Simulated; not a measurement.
# Y2Pb6, PBE: a self-consistent calculation at fixed positions

Program: an electronic-structure code (development build), plane waves with its own PAW datasets. The cell is disordered. It was generated, and needn't be a real material.

## Input

Lengths are in Å, energies in eV and positions fractional. Keys for the starting density, mixing and convergence are left out.

```yaml
crystal:
  lattice:
    - [6.156347, 0.785246, 1.250552]
    - [-0.921986, 7.226045, -0.104358]
    - [-1.424076, -1.060209, 5.374944]
  atoms:
    - { symbol: "Y", position: [0.830134, 0.90917, 0.133732] }
    - { symbol: "Y", position: [0.093237, 0.71571, 0.613935] }
    - { symbol: Pb, position: [0.327593, 0.042053, 0.041021] }
    - { symbol: Pb, position: [0.435684, 0.598403, 0.03152] }
    - { symbol: Pb, position: [0.610469, 0.362922, 0.390141] }
    - { symbol: Pb, position: [0.794934, 0.283422, 0.87425] }
    - { symbol: Pb, position: [0.488334, 0.001027, 0.549532] }
    - { symbol: Pb, position: [0.116322, 0.260034, 0.459248] }
kpoints:
  mp_grid: { grid: [3, 3, 3], shift: [0.0, 0.0, 0.5] }
magnetization:
  spin_polarized: false
scf:
  occupations: { method: fermi_dirac }
  lower_state_search: "off"
hamiltonian:
  pseudopotentials: { kind: paw }
  xc: pbe
basis:
  ecutwfc: 420
```

## Result

- Free energy: -79134.3978 eV per cell, -9891.7997 eV per atom (its zero depends on the PAW datasets)
- Energy extrapolated to zero smearing: -79134.2937 eV per cell
- Valence electrons: 106
- k-points at the start of the run: 14
- Spin: not polarised

Electrons near each atom are the smooth valence density's integral over a sphere (radii in Å: Y 1.40, Pb 1.40). The spheres may overlap, only waves up to 11 Å⁻¹ are summed, and the values aren't ionic charges.

| Atom | Electrons |
|---|---|
| Y 1 | 8.81 |
| Y 2 | 8.75 |
| Pb 3 | 12.12 |
| Pb 4 | 12.02 |
| Pb 5 | 12.08 |
| Pb 6 | 12.04 |
| Pb 7 | 12.14 |
| Pb 8 | 12.09 |

Long-wave Fourier components of the smooth valence density, as its integral over the cell times exp(-iG·r), in electrons:

| h k l | d, Å | Re | Im |
|---|---|---|---|
| 0 1 0 | 7.181 | 8.68 | -15.7 |
| 1 0 0 | 6.310 | -13.6 | -2.12 |
| 0 0 1 | 5.562 | -1.11 | -4.47 |
| 0 1 -1 | 4.806 | 3.07 | 10.4 |
| 1 -1 0 | 4.779 | -9.98 | -5.18 |
| 1 1 0 | 4.701 | 7.03 | -6.51 |
| 1 0 -1 | 4.353 | -5.69 | -2.53 |
| 0 1 1 | 4.077 | -0.48 | 8.47 |
| 1 0 1 | 4.012 | -5.20 | 9.51 |
| 1 1 -1 | 3.938 | 13.5 | -6.81 |
| 1 -1 1 | 3.718 | 6.84 | -12.7 |
| 0 2 0 | 3.591 | -1.67 | 3.64 |
| 1 -1 -1 | 3.539 | 6.03 | 23.0 |
| 1 1 1 | 3.321 | 14.3 | -4.89 |

This state isn't known to be the ground state.
